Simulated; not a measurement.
# MnF3K, r2SCAN: a self-consistent calculation at fixed positions

Program: an electronic-structure code (development build), plane waves with its own PAW datasets. The cell is strained, with displaced atoms. It was generated, and needn't be a real material.

## Input

Lengths are in Å, energies in eV and positions fractional. Keys for the starting density, mixing and convergence are left out.

```yaml
crystal:
  lattice:
    - [4.217291, -0.000596, 0.008566]
    - [-0.000596, 4.179259, 0.037598]
    - [0.008566, 0.037598, 4.241113]
  atoms:
    - { symbol: Mn, position: [0.537183, 0.526319, 0.496932] }
    - { symbol: F, position: [0.999088, 0.544445, 0.523596] }
    - { symbol: F, position: [0.473072, 0.01012, 0.514899] }
    - { symbol: F, position: [0.46778, 0.525826, 0.988173] }
    - { symbol: K, position: [0.996352, 0.013872, 0.017604] }
kpoints:
  mp_grid: { grid: [4, 4, 4], shift: [0.5, 0.0, 0.5] }
magnetization:
  spin_polarized: true
scf:
  occupations: { method: gaussian, width: 0.2915 }
hamiltonian:
  pseudopotentials: { kind: paw }
  xc: r2scan
basis:
  ecutwfc: 500
```

## Result

- Free energy: -7881.7784 eV per cell, -1576.3557 eV per atom (its zero depends on the PAW datasets)
- Energy extrapolated to zero smearing: -7881.7784 eV per cell
- Valence electrons: 45
- k-points at the start of the run: 32
- Spin: collinear
- Total spin moment of the cell: about 5.0 μB

Electrons near each atom are the smooth valence density's integral over a sphere (radii in Å: Mn 1.40, F 0.96, K 1.40). The spheres may overlap, only waves up to 11 Å⁻¹ are summed, and the values aren't ionic charges. The spin moments are the program's own, from other spheres that don't overlap.

| Atom | Electrons | Spin moment, μB |
|---|---|---|
| Mn 1 | 14.21 | 4.06 |
| F 2 | 6.76 | 0.07 |
| F 3 | 6.75 | 0.07 |
| F 4 | 6.74 | 0.07 |
| K 5 | 7.80 | 0.00 |

Long-wave Fourier components of the smooth valence density, as its integral over the cell times exp(-iG·r), in electrons:

| h k l | d, Å | Re | Im |
|---|---|---|---|
| 0 0 1 | 4.241 | -11.9 | 1.06 |
| 1 0 0 | 4.217 | -11.4 | 0.61 |
| 0 1 0 | 4.179 | -11.4 | 3.78 |
| 0 1 1 | 3.003 | 9.20 | -3.44 |
| 1 0 1 | 2.996 | 9.80 | -2.96 |
| 1 0 -1 | 2.984 | 9.32 | -2.05 |
| 1 -1 0 | 2.969 | 9.70 | -1.03 |
| 1 1 0 | 2.968 | 9.15 | -3.19 |
| 0 1 -1 | 2.950 | 9.62 | -1.36 |
| 1 1 1 | 2.450 | 9.66 | 1.30 |
| 1 -1 -1 | 2.443 | 8.53 | 6.68 |
| 1 -1 1 | 2.421 | 8.87 | 3.82 |
| 1 1 -1 | 2.414 | 10.0 | 4.05 |
| 0 0 2 | 2.120 | 23.8 | -1.79 |

This state isn't known to be the ground state.
